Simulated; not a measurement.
# EuRe2As2, a composed functional: a self-consistent calculation at fixed positions

Program: an electronic-structure code (development build), plane waves with its own PAW datasets. The cell is a known structure type with other elements put in, then strained and with its atoms displaced. It was generated, and needn't be a real material.

## Input

Lengths are in Å, energies in eV and positions fractional. Keys for the starting density, mixing and convergence are left out.

```yaml
crystal:
  lattice:
    - [0.007105, 3.867393, 0.032656]
    - [3.887602, 0.007105, -0.152762]
    - [2.184438, 1.886568, -6.163203]
  atoms:
    - { symbol: Eu, position: [0.006941, 0.997197, 0.001424] }
    - { symbol: Re, position: [0.235305, 0.745965, 0.513418] }
    - { symbol: Re, position: [0.74363, 0.256325, 0.505619] }
    - { symbol: As, position: [0.372658, 0.370966, 0.278879] }
    - { symbol: As, position: [0.633325, 0.622148, 0.728261] }
kpoints:
  mp_grid: { grid: [5, 5, 3], shift: [0.0, 0.5, 0.0] }
magnetization:
  spin_polarized: false
scf:
  occupations: { method: fermi_dirac, width: 0.1066 }
  lower_state_search: "off"
hamiltonian:
  pseudopotentials: { kind: paw }
  xc: { exchange: { b88: 0.24, rpbe: 0.76 }, correlation: lyp }
basis:
  ecutwfc: 420
```

## Result

- Free energy: -40239.9542 eV per cell, -8047.9908 eV per atom (its zero depends on the PAW datasets)
- Energy extrapolated to zero smearing: -40239.6692 eV per cell
- Valence electrons: 77
- k-points at the start of the run: 38
- Spin: not polarised

Electrons near each atom are the smooth valence density's integral over a sphere (radii in Å: Eu 1.40, Re 1.40, As 1.40). The spheres may overlap, only waves up to 11 Å⁻¹ are summed, and the values aren't ionic charges.

| Atom | Electrons |
|---|---|
| Eu 1 | 14.80 |
| Re 2 | 14.25 |
| Re 3 | 14.25 |
| As 4 | 14.92 |
| As 5 | 15.06 |

Long-wave Fourier components of the smooth valence density, as its integral over the cell times exp(-iG·r), in electrons:

| h k l | d, Å | Re | Im |
|---|---|---|---|
| 0 0 1 | 6.088 | -15.5 | 1.51 |
| 0 1 1 | 3.782 | -1.84 | 0.10 |
| 1 0 0 | 3.704 | -3.69 | -0.18 |
| 1 0 1 | 3.668 | -2.66 | -0.03 |
| 0 1 0 | 3.615 | -5.34 | -0.14 |
| 0 0 2 | 3.044 | 7.08 | -1.31 |
| 0 1 2 | 2.920 | 27.4 | -0.45 |
| 1 0 -1 | 2.824 | 24.4 | -0.36 |
| 1 0 2 | 2.776 | 25.3 | -1.59 |
| 1 1 1 | 2.745 | 12.8 | -0.67 |
| 1 -1 0 | 2.732 | 12.9 | -2.42 |
| 0 1 -1 | 2.701 | 24.7 | 0.94 |
| 1 -1 -1 | 2.558 | 18.5 | 1.46 |
| 1 1 2 | 2.544 | 16.8 | -0.97 |

This state isn't known to be the ground state.
